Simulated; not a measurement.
# SnHfPdH8F2N2, a composed functional: a self-consistent calculation at fixed positions

Program: an electronic-structure code (development build), plane waves with its own PAW datasets. The cell is a stack of two films. It was generated, and needn't be a real material.

## Input

Lengths are in Å, energies in eV and positions fractional. Keys for the starting density, mixing and convergence are left out.

```yaml
crystal:
  lattice:
    - [4.494244, 0.000676, 0.001446]
    - [2.247707, 3.897944, 0.009585]
    - [0.003817, 0.027017, 11.909406]
  atoms:
    - { symbol: Sn, position: [0.87932, 0.474205, 0.039521] }
    - { symbol: Hf, position: [0.530772, 0.164567, 0.192341] }
    - { symbol: Pd, position: [0.868653, 0.478168, 0.274354] }
    - { symbol: H, position: [0.749058, 0.125844, 0.438644] }
    - { symbol: H, position: [0.222492, 0.571376, 0.735541] }
    - { symbol: H, position: [0.748018, 0.491027, 0.426928] }
    - { symbol: H, position: [0.855488, 0.95059, 0.739362] }
    - { symbol: H, position: [0.392089, 0.477545, 0.433245] }
    - { symbol: H, position: [0.865551, 0.560849, 0.742978] }
    - { symbol: H, position: [0.631652, 0.354471, 0.918234] }
    - { symbol: H, position: [0.977649, 0.685409, 0.602331] }
    - { symbol: F, position: [0.651644, 0.351012, 0.775368] }
    - { symbol: F, position: [0.975151, 0.690914, 0.475451] }
    - { symbol: "N", position: [0.604251, 0.394339, 0.406509] }
    - { symbol: "N", position: [0.957458, 0.711454, 0.709519] }
kpoints:
  mp_grid: { grid: [5, 5, 2], shift: [0.0, 0.0, 0.5] }
magnetization:
  spin_polarized: false
scf:
  occupations: { method: fermi_dirac }
  lower_state_search: "off"
hamiltonian:
  pseudopotentials: { kind: paw }
  xc: { exchange: r2scan, correlation: pbe }
basis:
  ecutwfc: 500
```

## Result

- Free energy: -31270.7721 eV per cell, -2084.7181 eV per atom (its zero depends on the PAW datasets)
- Energy extrapolated to zero smearing: -31270.7103 eV per cell
- Valence electrons: 90
- k-points at the start of the run: 25
- Spin: not polarised

Electrons near each atom are the smooth valence density's integral over a sphere (radii in Å: Sn 1.40, Hf 1.40, Pd 1.40, H 0.66, F 0.96, N 1.02). The spheres may overlap, only waves up to 11 Å⁻¹ are summed, and the values aren't ionic charges.

| Atom | Electrons |
|---|---|
| Sn 1 | 12.16 |
| Hf 2 | 23.66 |
| Pd 3 | 17.45 |
| H 4 | 0.80 |
| H 5 | 0.85 |
| H 6 | 1.07 |
| H 7 | 0.99 |
| H 8 | 1.24 |
| H 9 | 0.93 |
| H 10 | 0.47 |
| H 11 | 0.61 |
| F 12 | 6.71 |
| F 13 | 6.74 |
| N 14 | 5.65 |
| N 15 | 5.53 |

Long-wave Fourier components of the smooth valence density, as its integral over the cell times exp(-iG·r), in electrons:

| h k l | d, Å | Re | Im |
|---|---|---|---|
| 0 0 1 | 11.909 | 5.53 | -33.5 |
| 0 0 2 | 5.955 | -24.2 | -8.58 |
| 0 0 3 | 3.970 | -9.14 | -2.78 |
| 0 1 0 | 3.898 | -25.5 | -18.2 |
| 1 1 0 | 3.894 | -14.1 | 10.3 |
| 1 0 0 | 3.893 | 0.75 | 32.1 |
| 0 1 1 | 3.709 | -16.8 | -9.64 |
| 1 1 1 | 3.704 | -5.00 | 11.1 |
| 1 0 -1 | 3.702 | -16.8 | -6.12 |
| 0 1 -1 | 3.699 | 19.7 | -16.2 |
| 1 0 1 | 3.698 | 3.39 | 12.7 |
| 1 1 -1 | 3.698 | -6.38 | -23.1 |
| 0 1 2 | 3.268 | -7.48 | 6.13 |
| 1 1 2 | 3.263 | 14.1 | 3.77 |

This state isn't known to be the ground state.
